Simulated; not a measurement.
# P2K6, r2SCAN: a self-consistent calculation at fixed positions

Program: an electronic-structure code (development build), plane waves with its own PAW datasets. The cell is strained, with displaced atoms. It was generated, and needn't be a real material.

## Input

Lengths are in Å, energies in eV and positions fractional. Keys for the starting density, mixing and convergence are left out.

```yaml
crystal:
  lattice:
    - [2.951939, 4.969577, -0.069806]
    - [-2.906454, 4.943317, -0.011742]
    - [-0.102537, -0.083143, 10.125531]
  atoms:
    - { symbol: P, position: [0.344088, 0.250492, 0.261291] }
    - { symbol: P, position: [0.650674, 0.692851, 0.806185] }
    - { symbol: K, position: [0.386338, 0.364674, 0.579159] }
    - { symbol: K, position: [0.63306, 0.673983, 0.083187] }
    - { symbol: K, position: [0.340292, 0.332757, 0.890696] }
    - { symbol: K, position: [0.61046, 0.723109, 0.413704] }
    - { symbol: K, position: [0.03249, 0.95693, 0.247789] }
    - { symbol: K, position: [0.974335, 0.08302, 0.744494] }
kpoints:
  mp_grid: { grid: [4, 4, 2], shift: [0.0, 0.0, 0.0] }
magnetization:
  spin_polarized: false
scf:
  occupations: { method: cold, width: 0.1939 }
  lower_state_search: "off"
hamiltonian:
  pseudopotentials: { kind: paw }
  xc: r2scan
basis:
  ecutwfc: 500
```

## Result

- Free energy: -10774.9426 eV per cell, -1346.8678 eV per atom (its zero depends on the PAW datasets)
- Energy extrapolated to zero smearing: -10774.9426 eV per cell
- Valence electrons: 64
- k-points at the start of the run: 20
- Spin: not polarised

Electrons near each atom are the smooth valence density's integral over a sphere (radii in Å: P 1.39, K 1.40). The spheres may overlap, only waves up to 11 Å⁻¹ are summed, and the values aren't ionic charges.

| Atom | Electrons |
|---|---|
| P 1 | 4.23 |
| P 2 | 4.25 |
| K 3 | 7.84 |
| K 4 | 7.88 |
| K 5 | 7.85 |
| K 6 | 7.86 |
| K 7 | 7.86 |
| K 8 | 7.85 |

Long-wave Fourier components of the smooth valence density, as its integral over the cell times exp(-iG·r), in electrons:

| h k l | d, Å | Re | Im |
|---|---|---|---|
| 0 0 1 | 10.123 | 0.41 | 0.48 |
| 1 0 0 | 5.062 | -9.90 | -1.15 |
| 0 0 2 | 5.061 | -9.09 | 3.61 |
| 0 1 0 | 5.023 | -1.16 | -0.07 |
| 1 1 0 | 4.956 | -1.16 | -2.48 |
| 1 0 -1 | 4.575 | -0.70 | 0.99 |
| 0 1 1 | 4.516 | 9.71 | -2.89 |
| 0 1 -1 | 4.484 | -11.6 | 4.81 |
| 1 0 1 | 4.482 | 3.65 | 1.49 |
| 1 1 -1 | 4.480 | 3.22 | -4.35 |
| 1 1 1 | 4.423 | -7.49 | -1.15 |
| 1 0 -2 | 3.626 | -17.1 | 3.33 |
| 0 1 2 | 3.581 | -15.0 | 4.61 |
| 1 1 -2 | 3.570 | -11.6 | 6.11 |

This state isn't known to be the ground state.
